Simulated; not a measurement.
# Sr2Au4O8, a composed functional: a self-consistent calculation at fixed positions

Program: an electronic-structure code (development build), plane waves with its own PAW datasets. The cell is a known structure type with other elements put in, then strained and with its atoms displaced. It was generated, and needn't be a real material. It carries a charge of +1 e.

## Input

Lengths are in Å, energies in eV and positions fractional. Keys for the starting density, mixing and convergence are left out.

```yaml
crystal:
  lattice:
    - [0.11622, 6.295181, 0.024825]
    - [6.21355, 0.11622, 0.085531]
    - [3.096703, 3.185912, -4.988029]
  atoms:
    - { symbol: Sr, position: [0.368383, 0.13703, 0.721042] }
    - { symbol: Sr, position: [0.650878, 0.868435, 0.240246] }
    - { symbol: Au, position: [0.525253, 0.457371, 0.037264] }
    - { symbol: Au, position: [0.013357, 0.528814, 0.463906] }
    - { symbol: Au, position: [0.987383, 0.444496, 0.02937] }
    - { symbol: Au, position: [0.986175, 0.989547, 0.51901] }
    - { symbol: O, position: [0.348463, 0.473642, 0.346691] }
    - { symbol: O, position: [0.009799, 0.299072, 0.803481] }
    - { symbol: O, position: [0.787667, 0.178655, 0.37246] }
    - { symbol: O, position: [0.641959, 0.835719, 0.877815] }
    - { symbol: O, position: [0.636349, 0.507659, 0.691148] }
    - { symbol: O, position: [0.023562, 0.705478, 0.151451] }
    - { symbol: O, position: [0.188376, 0.812408, 0.648494] }
    - { symbol: O, position: [0.325799, 0.148137, 0.16564] }
kpoints:
  mp_grid: { grid: [4, 4, 4], shift: [0.0, 0.5, 0.5] }
magnetization:
  spin_polarized: false
scf:
  occupations: { method: methfessel_paxton, width: 0.0246 }
  lower_state_search: "off"
hamiltonian:
  pseudopotentials: { kind: paw }
  xc: { exchange: { pbe: 0.15, rpbe: 0.85 }, correlation: pbe }
total_charge: 1
basis:
  ecutwfc: 420
```

## Result

- Free energy: -64299.4727 eV per cell, -4592.8195 eV per atom (its zero depends on the PAW datasets)
- Energy extrapolated to zero smearing: -64299.4726 eV per cell
- Valence electrons: 143
- k-points at the start of the run: 32
- Spin: not polarised

Electrons near each atom are the smooth valence density's integral over a sphere (radii in Å: Sr 1.40, Au 1.40, O 0.95). The spheres may overlap, only waves up to 11 Å⁻¹ are summed, and the values aren't ionic charges.

| Atom | Electrons |
|---|---|
| Sr 1 | 8.07 |
| Sr 2 | 8.01 |
| Au 3 | 18.53 |
| Au 4 | 18.42 |
| Au 5 | 18.09 |
| Au 6 | 18.20 |
| O 7 | 5.76 |
| O 8 | 5.64 |
| O 9 | 5.75 |
| O 10 | 5.58 |
| O 11 | 5.63 |
| O 12 | 5.71 |
| O 13 | 5.60 |
| O 14 | 5.65 |

Long-wave Fourier components of the smooth valence density, as the integral over the cell of the density times exp(-iG·r), in electrons:

| h k l | d, Å | Re | Im |
|---|---|---|---|
| 1 0 0 | 5.355 | 24.1 | 2.55 |
| 0 1 0 | 5.352 | -23.7 | -6.05 |
| 1 0 1 | 5.321 | -23.5 | 4.36 |
| 0 1 1 | 5.224 | -23.1 | 0.97 |
| 0 0 1 | 5.042 | -1.48 | -7.24 |
| 1 1 1 | 4.503 | 2.25 | -6.69 |
| 1 -1 0 | 4.340 | 1.52 | -3.31 |
| 1 1 0 | 3.401 | -6.62 | 2.49 |
| 1 1 2 | 3.318 | 8.42 | -4.34 |
| 1 -1 1 | 3.312 | 6.39 | 3.23 |
| 1 -1 -1 | 3.267 | -4.31 | -3.81 |
| 2 0 1 | 3.146 | 14.0 | -7.37 |
| 0 2 1 | 3.104 | -12.4 | 11.1 |
| 0 1 -1 | 2.990 | -19.3 | -12.9 |

This state isn't known to be the ground state.
